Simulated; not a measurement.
# Ni2Pr2In4, PBE: a self-consistent calculation at fixed positions

Program: an electronic-structure code (development build), plane waves with its own PAW datasets. The cell is a known structure type with other elements put in, at an estimated volume. It was generated, and needn't be a real material.

## Input

Lengths are in Å, energies in eV and positions fractional. Keys for the starting density, mixing and convergence are left out.

```yaml
crystal:
  lattice:
    - [4.47698957, 0.0, 0.0]
    - [2.23849479, -5.3820638, 0.0]
    - [0.0, 0.0, -7.50767597]
  atoms:
    - { symbol: Ni, position: [0.788, 0.424, 0.75] }
    - { symbol: Ni, position: [0.212, 0.576, 0.25] }
    - { symbol: Pr, position: [0.067, 0.866, 0.75] }
    - { symbol: Pr, position: [0.933, 0.134, 0.25] }
    - { symbol: In, position: [0.359, 0.282, 0.95] }
    - { symbol: In, position: [0.641, 0.718, 0.45] }
    - { symbol: In, position: [0.641, 0.718, 0.05] }
    - { symbol: In, position: [0.359, 0.282, 0.55] }
kpoints:
  mp_grid: { grid: [4, 4, 3], shift: [0.0, 0.0, 0.0] }
magnetization:
  spin_polarized: true
scf:
  occupations: { method: fermi_dirac, width: 0.0149 }
hamiltonian:
  pseudopotentials: { kind: paw }
  xc: pbe
basis:
  ecutwfc: 420
```

## Result

- Free energy: -47942.9773 eV per cell, -5992.8722 eV per atom (its zero depends on the PAW datasets)
- Energy extrapolated to zero smearing: -47942.9704 eV per cell
- Valence electrons: 114
- k-points at the start of the run: 26 (the crystal's symmetry wasn't imposed)
- Spin: collinear
- Total spin moment of the cell: about 5.1 μB

Electrons near each atom are the smooth valence density's integral over a sphere (radii in Å: Ni 1.38, Pr 1.40, In 1.40). The spheres may overlap, only waves up to 11 Å⁻¹ are summed, and the values aren't ionic charges. The spin moments are the program's own, from other spheres that don't overlap.

| Atom | Electrons | Spin moment, μB |
|---|---|---|
| Ni 1 | 17.48 | -0.07 |
| Ni 2 | 17.48 | -0.07 |
| Pr 3 | 10.44 | 2.23 |
| Pr 4 | 10.44 | 2.23 |
| In 5 | 11.54 | 0.01 |
| In 6 | 11.54 | 0.01 |
| In 7 | 11.54 | 0.01 |
| In 8 | 11.54 | 0.01 |

Long-wave Fourier components of the smooth valence density, as its integral over the cell times exp(-iG·r), in electrons:

| h k l | d, Å | Re | Im |
|---|---|---|---|
| 0 1 0 | 5.382 | -24.9 | 0.00 |
| 0 1 1 | 4.374 | 13.7 | 0.00 |
| 0 1 -1 | 4.374 | -13.7 | 0.00 |
| 1 1 0 | 4.134 | -2.14 | 0.00 |
| 1 0 0 | 4.134 | -2.14 | 0.00 |
| 0 0 2 | 3.754 | -15.6 | 0.00 |
| 1 1 1 | 3.621 | 14.6 | 0.00 |
| 1 1 -1 | 3.621 | -14.6 | 0.00 |
| 1 0 1 | 3.621 | -14.6 | 0.00 |
| 1 0 -1 | 3.621 | 14.6 | 0.00 |
| 0 1 2 | 3.079 | 11.8 | 0.00 |
| 0 1 -2 | 3.079 | 11.8 | 0.00 |
| 1 2 0 | 2.800 | 10.9 | 0.00 |
| 1 -1 0 | 2.800 | 10.9 | 0.00 |

This state isn't known to be the ground state. An open f shell has many self-consistent states, and a run often ends in a higher one.
